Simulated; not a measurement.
# RuO4, PBE: a self-consistent calculation at fixed positions

Program: an electronic-structure code (development build), plane waves with its own PAW datasets. The system is an isolated atom, molecule or cluster in a periodic box.

## Input

Lengths are in Å, energies in eV and positions fractional. Keys for the starting density, mixing and convergence are left out.

```yaml
crystal:
  lattice:
    - [12.913936, 0.0, 0.0]
    - [0.0, 12.913936, 0.0]
    - [0.0, 0.0, 12.913936]
  atoms:
    - { symbol: Ru, position: [0.5, 0.5, 0.5], spin: 2 }
    - { symbol: O, position: [0.646158062, 0.5, 0.5] }
    - { symbol: O, position: [0.5, 0.646158062, 0.5] }
    - { symbol: O, position: [0.353841938, 0.5, 0.5] }
    - { symbol: O, position: [0.5, 0.353841938, 0.5] }
kpoints:
  mp_grid: { grid: [1, 1, 1], shift: [0.0, 0.0, 0.0] }
magnetization:
  spin_polarized: true
scf:
  occupations: { method: gaussian, width: 0.0197 }
hamiltonian:
  pseudopotentials: { kind: paw }
  xc: pbe
basis:
  ecutwfc: 420
```

## Result

- Free energy: -8135.9211 eV per cell, -1627.1842 eV per atom (its zero depends on the PAW datasets)
- Energy extrapolated to zero smearing: -8135.9211 eV per cell
- Valence electrons: 40
- k-points at the start of the run: 1 (the crystal's symmetry wasn't imposed)
- Spin: collinear
- Total spin moment of the cell: about 0.0 μB

Electrons near each atom are the smooth valence density's integral over a sphere (radii in Å: Ru 1.40, O 0.95). The spheres may overlap, only waves up to 11 Å⁻¹ are summed, and the values aren't ionic charges. The spin moments are the program's own, from other spheres that don't overlap.

| Atom | Electrons | Spin moment, μB |
|---|---|---|
| Ru 1 | 15.61 | 0.56 |
| O 2 | 5.38 | 0.15 |
| O 3 | 5.36 | -0.64 |
| O 4 | 5.36 | -0.64 |
| O 5 | 5.38 | 0.15 |

Long-wave Fourier components of the smooth valence density, as its integral over the cell times exp(-iG·r), in electrons:

| h k l | d, Å | Re | Im |
|---|---|---|---|
| 0 0 1 | 12.914 | -39.1 | 0.00 |
| 0 1 0 | 12.914 | -34.2 | -0.02 |
| 1 0 0 | 12.914 | -34.2 | 0.02 |
| 0 1 1 | 9.132 | 33.4 | 0.02 |
| 0 1 -1 | 9.132 | 33.4 | 0.02 |
| 1 0 1 | 9.132 | 33.4 | -0.02 |
| 1 0 -1 | 9.132 | 33.4 | -0.02 |
| 1 1 0 | 9.132 | 28.7 | 0.00 |
| 1 -1 0 | 9.132 | 28.7 | -0.04 |
| 1 1 1 | 7.456 | -28.1 | 0.00 |
| 1 1 -1 | 7.456 | -28.1 | 0.00 |
| 1 -1 1 | 7.456 | -28.0 | 0.04 |
| 1 -1 -1 | 7.456 | -28.0 | 0.04 |
| 0 0 2 | 6.457 | 36.5 | 0.00 |

This state isn't known to be the ground state.
